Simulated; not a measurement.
# F6CsBr, PBE: a self-consistent calculation at fixed positions

Program: an electronic-structure code (development build), plane waves with its own PAW datasets. The cell is strained, with displaced atoms. It was generated, and needn't be a real material.

## Input

Lengths are in Å, energies in eV and positions fractional. Keys for the starting density, mixing and convergence are left out.

```yaml
crystal:
  lattice:
    - [5.254106, 0.092165, -0.021488]
    - [-0.503296, 5.316148, -0.074608]
    - [-0.627735, -0.76692, 5.24477]
  atoms:
    - { symbol: F, position: [0.031626, 0.789701, 0.725494] }
    - { symbol: F, position: [0.697909, 0.088943, 0.832886] }
    - { symbol: F, position: [0.805233, 0.673234, 0.083942] }
    - { symbol: F, position: [0.900097, 0.198526, 0.303626] }
    - { symbol: F, position: [0.288082, 0.92911, 0.17774] }
    - { symbol: F, position: [0.19901, 0.327722, 0.931609] }
    - { symbol: Cs, position: [0.501591, 0.521988, 0.529311] }
    - { symbol: Br, position: [0.997582, 0.969557, 0.960972] }
kpoints:
  mp_grid: { grid: [4, 4, 4], shift: [0.5, 0.0, 0.0] }
magnetization:
  spin_polarized: false
scf:
  occupations: { method: fermi_dirac }
  lower_state_search: "off"
hamiltonian:
  pseudopotentials: { kind: paw }
  xc: pbe
basis:
  ecutwfc: 420
```

## Result

- Free energy: -13296.7094 eV per cell, -1662.0887 eV per atom (its zero depends on the PAW datasets)
- Energy extrapolated to zero smearing: -13296.7093 eV per cell
- Valence electrons: 58
- k-points at the start of the run: 32
- Spin: not polarised

Electrons near each atom are the smooth valence density's integral over a sphere (radii in Å: F 0.96, Cs 1.40, Br 1.40). The spheres may overlap, only waves up to 11 Å⁻¹ are summed, and the values aren't ionic charges.

| Atom | Electrons |
|---|---|
| F 1 | 6.93 |
| F 2 | 6.68 |
| F 3 | 6.58 |
| F 4 | 6.61 |
| F 5 | 6.67 |
| F 6 | 6.58 |
| Cs 7 | 6.69 |
| Br 8 | 8.18 |

Long-wave Fourier components of the smooth valence density, as its integral over the cell times exp(-iG·r), in electrons:

| h k l | d, Å | Re | Im |
|---|---|---|---|
| 0 1 0 | 5.259 | 7.50 | 0.85 |
| 0 0 1 | 5.231 | 13.1 | 1.40 |
| 1 0 0 | 5.190 | 10.8 | 2.55 |
| 0 1 -1 | 4.039 | 8.47 | 1.06 |
| 1 0 -1 | 3.966 | 7.83 | -1.44 |
| 1 -1 0 | 3.886 | 6.19 | -0.89 |
| 1 1 0 | 3.528 | 5.13 | 1.88 |
| 1 0 1 | 3.455 | 5.67 | -0.65 |
| 0 1 1 | 3.448 | 4.38 | -0.31 |
| 1 1 -1 | 3.238 | 7.02 | 2.09 |
| 1 -1 1 | 3.139 | 2.63 | 0.41 |
| 1 -1 -1 | 3.100 | 3.02 | -4.04 |
| 1 1 1 | 2.688 | -26.8 | 1.02 |
| 0 2 0 | 2.629 | -4.99 | -1.19 |

This state isn't known to be the ground state.
